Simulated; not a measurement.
# Sc2Ge2Au2, LDA with spin-orbit coupling: a self-consistent calculation at fixed positions

Program: an electronic-structure code (development build), plane waves with its own PAW datasets. The cell is strained, with displaced atoms. It was generated, and needn't be a real material.

## Input

Lengths are in Å, energies in eV and positions fractional. Keys for the starting density, mixing and convergence are left out.

```yaml
crystal:
  lattice:
    - [2.360197, 3.566334, -0.116535]
    - [-2.181642, 3.463245, 0.009473]
    - [-0.20023, -0.098221, 6.797098]
  atoms:
    - { symbol: Sc, position: [0.987515, 0.011138, 0.988063] }
    - { symbol: Sc, position: [0.05783, 0.97907, 0.516554] }
    - { symbol: Ge, position: [0.323694, 0.287475, 0.315447] }
    - { symbol: Ge, position: [0.670849, 0.656554, 0.77584] }
    - { symbol: Au, position: [0.336774, 0.307487, 0.673509] }
    - { symbol: Au, position: [0.6779, 0.615604, 0.249452] }
kpoints:
  mp_grid: { grid: [5, 5, 3], shift: [0.5, 0.5, 0.5] }
magnetization:
  noncollinear: true
  spin_orbit: true
scf:
  occupations: { method: fermi_dirac, width: 0.0131 }
hamiltonian:
  pseudopotentials: { kind: paw_fr }
  xc: lda
basis:
  ecutwfc: 420
```

## Result

- Free energy: -38414.9767 eV per cell, -6402.4961 eV per atom (its zero depends on the PAW datasets)
- Energy extrapolated to zero smearing: -38414.9760 eV per cell
- Valence electrons: 88
- k-points at the start of the run: 38
- Spin: spinor wavefunctions, with every site's spin moment under 0.01 μB

Electrons near each atom are the smooth valence density's integral over a sphere (radii in Å: Sc 1.40, Ge 1.40, Au 1.40). The spheres may overlap, only waves up to 11 Å⁻¹ are summed, and the values aren't ionic charges.

| Atom | Electrons |
|---|---|
| Sc 1 | 9.49 |
| Sc 2 | 10.00 |
| Ge 3 | 13.43 |
| Ge 4 | 13.22 |
| Au 5 | 18.34 |
| Au 6 | 18.08 |

Long-wave Fourier components of the smooth valence density, as the integral over the cell of the density times exp(-iG·r), in electrons:

| h k l | d, Å | Re | Im |
|---|---|---|---|
| 0 0 1 | 6.787 | -10.9 | 0.66 |
| 1 0 0 | 3.892 | -8.86 | -1.65 |
| 0 1 0 | 3.729 | -8.88 | -4.77 |
| 1 1 0 | 3.511 | -10.7 | -6.53 |
| 1 0 -1 | 3.473 | 0.29 | 13.3 |
| 0 0 2 | 3.393 | -23.4 | -0.13 |
| 0 1 1 | 3.313 | 3.35 | 12.8 |
| 1 0 1 | 3.287 | 8.29 | 13.5 |
| 0 1 -1 | 3.226 | 0.80 | 6.11 |
| 1 1 -1 | 3.154 | 11.5 | -7.02 |
| 1 1 1 | 3.084 | 0.45 | -6.56 |
| 1 0 -2 | 2.642 | 29.4 | -7.63 |
| 0 1 2 | 2.550 | 22.5 | -2.54 |
| 1 0 2 | 2.481 | 19.5 | -7.55 |

This state isn't known to be the ground state.
